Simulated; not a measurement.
# K2YbC2F6, PBEsol: a self-consistent calculation at fixed positions

Program: an electronic-structure code (development build), plane waves with its own PAW datasets. The cell is a known structure type with other elements put in, at an estimated volume. It was generated, and needn't be a real material.

## Input

Lengths are in Å, energies in eV and positions fractional. Keys for the starting density, mixing and convergence are left out.

```yaml
crystal:
  lattice:
    - [2.767808, 4.793982, 0.0]
    - [-2.767808, 4.793982, 0.0]
    - [0.0, -3.195985, 6.224508]
  atoms:
    - { symbol: K, position: [0.20927, 0.20927, 0.62781] }
    - { symbol: K, position: [0.79073, 0.79073, 0.37219] }
    - { symbol: Yb, position: [0.0, 0.0, 0.0] }
    - { symbol: C, position: [0.58831, 0.58831, 0.76493] }
    - { symbol: C, position: [0.41169, 0.41169, 0.23507] }
    - { symbol: F, position: [0.72528, 0.312, 0.76256] }
    - { symbol: F, position: [0.72528, 0.72528, 0.76256] }
    - { symbol: F, position: [0.312, 0.72528, 0.76256] }
    - { symbol: F, position: [0.27472, 0.688, 0.23744] }
    - { symbol: F, position: [0.688, 0.27472, 0.23744] }
    - { symbol: F, position: [0.27472, 0.27472, 0.23744] }
kpoints:
  mp_grid: { grid: [4, 4, 3], shift: [0.5, 0.5, 0.0] }
magnetization:
  spin_polarized: false
scf:
  occupations: { method: fermi_dirac }
  lower_state_search: "off"
hamiltonian:
  pseudopotentials: { kind: paw }
  xc: pbesol
basis:
  ecutwfc: 420
```

## Result

- Free energy: -21991.1232 eV per cell, -1999.1930 eV per atom (its zero depends on the PAW datasets)
- Energy extrapolated to zero smearing: -21991.0724 eV per cell
- Valence electrons: 92
- k-points at the start of the run: 16
- Spin: not polarised

Electrons near each atom are the smooth valence density's integral over a sphere (radii in Å: K 1.40, Yb 1.40, C 1.06, F 0.96). The spheres may overlap, only waves up to 11 Å⁻¹ are summed, and the values aren't ionic charges.

| Atom | Electrons |
|---|---|
| K 1 | 7.86 |
| K 2 | 7.86 |
| Yb 3 | 22.14 |
| C 4 | 5.77 |
| C 5 | 5.77 |
| F 6 | 6.91 |
| F 7 | 6.91 |
| F 8 | 6.91 |
| F 9 | 6.91 |
| F 10 | 6.91 |
| F 11 | 6.91 |

Long-wave Fourier components of the smooth valence density, as its integral over the cell times exp(-iG·r), in electrons:

| h k l | d, Å | Re | Im |
|---|---|---|---|
| 0 0 1 | 6.224 | 14.9 | 0.00 |
| 1 0 0 | 4.643 | 9.41 | 0.00 |
| 0 1 0 | 4.643 | 9.41 | 0.00 |
| 1 1 -1 | 4.643 | 9.41 | 0.00 |
| 0 1 -1 | 4.265 | 22.9 | 0.00 |
| 1 0 -1 | 4.265 | 22.9 | 0.00 |
| 1 1 0 | 4.265 | 22.9 | 0.00 |
| 1 0 1 | 3.345 | 7.98 | 0.00 |
| 1 1 -2 | 3.345 | 7.99 | 0.00 |
| 0 1 1 | 3.345 | 7.98 | 0.00 |
| 0 0 2 | 3.112 | -19.4 | 0.00 |
| 0 1 -2 | 2.946 | 38.3 | 0.00 |
| 1 0 -2 | 2.946 | 38.3 | 0.00 |
| 1 1 1 | 2.946 | 38.3 | 0.00 |

This state isn't known to be the ground state.
